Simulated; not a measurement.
# YSi2Ga2, a composed functional: a self-consistent calculation at fixed positions

Program: an electronic-structure code (development build), plane waves with its own PAW datasets. The cell is a known structure type with other elements put in, then strained and with its atoms displaced. It was generated, and needn't be a real material.

## Input

Lengths are in Å, energies in eV and positions fractional. Keys for the starting density, mixing and convergence are left out.

```yaml
crystal:
  lattice:
    - [-0.01684, 4.26205, 0.015271]
    - [4.290826, -0.01684, 0.00027]
    - [2.136679, 2.10484, -4.990516]
  atoms:
    - { symbol: "Y", position: [0.031025, 0.985447, 0.989538] }
    - { symbol: Si, position: [0.361553, 0.356185, 0.249334] }
    - { symbol: Si, position: [0.632275, 0.619995, 0.763788] }
    - { symbol: Ga, position: [0.757993, 0.285548, 0.500606] }
    - { symbol: Ga, position: [0.227202, 0.733528, 0.495103] }
kpoints:
  mp_grid: { grid: [5, 5, 4], shift: [0.5, 0.0, 0.5] }
magnetization:
  spin_polarized: false
scf:
  occupations: { method: fermi_dirac }
  lower_state_search: "off"
hamiltonian:
  pseudopotentials: { kind: paw }
  xc: { exchange: rpw86, correlation: vwn5 }
basis:
  ecutwfc: 420
```

## Result

- Free energy: -12950.9405 eV per cell, -2590.1881 eV per atom (its zero depends on the PAW datasets)
- Energy extrapolated to zero smearing: -12950.9003 eV per cell
- Valence electrons: 45
- k-points at the start of the run: 50
- Spin: not polarised

Electrons near each atom are the smooth valence density's integral over a sphere (radii in Å: Y 1.40, Si 1.40, Ga 1.40). The spheres may overlap, only waves up to 11 Å⁻¹ are summed, and the values aren't ionic charges.

| Atom | Electrons |
|---|---|
| Y 1 | 8.89 |
| Si 2 | 3.64 |
| Si 3 | 3.62 |
| Ga 4 | 12.38 |
| Ga 5 | 12.38 |

Long-wave Fourier components of the smooth valence density, as its integral over the cell times exp(-iG·r), in electrons:

| h k l | d, Å | Re | Im |
|---|---|---|---|
| 0 0 1 | 4.998 | -14.2 | 0.23 |
| 0 1 0 | 3.943 | 0.71 | 0.64 |
| 0 1 1 | 3.943 | 7.39 | 0.81 |
| 1 0 0 | 3.931 | 6.03 | -1.30 |
| 1 0 1 | 3.910 | 1.26 | -0.98 |
| 1 -1 0 | 3.036 | -10.8 | -3.64 |
| 1 1 1 | 3.012 | -10.1 | -0.08 |
| 1 0 -1 | 2.634 | 4.05 | -1.12 |
| 0 1 -1 | 2.632 | 7.95 | 0.05 |
| 0 1 2 | 2.631 | 1.90 | 1.08 |
| 1 0 2 | 2.616 | 7.43 | -0.17 |
| 1 -1 -1 | 2.600 | 20.8 | 0.05 |
| 1 -1 1 | 2.589 | 20.9 | 1.05 |
| 1 1 0 | 2.586 | 20.3 | -0.69 |

This state isn't known to be the ground state.
